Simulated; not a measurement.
# Cu4Sn4, PBE: a self-consistent calculation at fixed positions

Program: an electronic-structure code (development build), plane waves with its own PAW datasets. The cell is strained, with displaced atoms. It was generated, and needn't be a real material.

## Input

Lengths are in Å, energies in eV and positions fractional. Keys for the starting density, mixing and convergence are left out.

```yaml
crystal:
  lattice:
    - [4.134682, -0.085501, -5.088385]
    - [-2.105222, 3.675756, 0.029793]
    - [4.133393, -0.002727, 5.087323]
  atoms:
    - { symbol: Cu, position: [0.012563, 0.99712, 0.016988], spin: 1.0 }
    - { symbol: Cu, position: [0.495569, 0.982285, 0.498718], spin: 1.0 }
    - { symbol: Cu, position: [0.266781, 0.998787, 0.745547], spin: 1.0 }
    - { symbol: Cu, position: [0.748344, 0.000585, 0.266345], spin: 1.0 }
    - { symbol: Sn, position: [0.041913, 0.665679, 0.287566] }
    - { symbol: Sn, position: [0.525523, 0.636488, 0.786485] }
    - { symbol: Sn, position: [0.464865, 0.351575, 0.212523] }
    - { symbol: Sn, position: [0.961235, 0.337753, 0.71254] }
kpoints:
  mp_grid: { grid: [3, 5, 3], shift: [0.0, 0.5, 0.0] }
magnetization:
  spin_polarized: true
scf:
  occupations: { method: fermi_dirac }
hamiltonian:
  pseudopotentials: { kind: paw }
  xc: pbe
basis:
  ecutwfc: 420
```

## Result

- Free energy: -50597.5385 eV per cell, -6324.6923 eV per atom (its zero depends on the PAW datasets)
- Energy extrapolated to zero smearing: -50597.4955 eV per cell
- Valence electrons: 132
- k-points at the start of the run: 23
- Spin: collinear, with every site's spin moment under 0.01 μB

Electrons near each atom are the smooth valence density's integral over a sphere (radii in Å: Cu 1.40, Sn 1.40). The spheres may overlap, only waves up to 11 Å⁻¹ are summed, and the values aren't ionic charges.

| Atom | Electrons |
|---|---|
| Cu 1 | 18.67 |
| Cu 2 | 18.77 |
| Cu 3 | 18.76 |
| Cu 4 | 18.73 |
| Sn 5 | 12.26 |
| Sn 6 | 12.22 |
| Sn 7 | 12.26 |
| Sn 8 | 12.20 |

Long-wave Fourier components of the smooth valence density, as its integral over the cell times exp(-iG·r), in electrons:

| h k l | d, Å | Re | Im |
|---|---|---|---|
| 0 0 1 | 5.861 | -2.47 | -1.91 |
| 1 0 0 | 5.818 | -2.39 | -2.70 |
| 1 0 -1 | 5.087 | -0.28 | 1.14 |
| 1 -1 0 | 3.930 | -1.10 | -0.24 |
| 0 1 -1 | 3.891 | -3.90 | 0.83 |
| 0 1 0 | 3.653 | 41.3 | 1.76 |
| 1 -1 1 | 3.631 | 44.1 | -7.08 |
| 1 0 1 | 3.565 | 45.7 | -5.15 |
| 1 0 -2 | 3.072 | 5.18 | 2.50 |
| 2 0 -1 | 3.053 | 7.28 | -1.99 |
| 1 -1 -1 | 2.990 | 26.9 | -0.96 |
| 2 -1 0 | 2.966 | -27.8 | -0.76 |
| 1 1 -1 | 2.945 | -25.7 | 2.30 |
| 0 1 -2 | 2.944 | 27.9 | 2.82 |

This state isn't known to be the ground state.
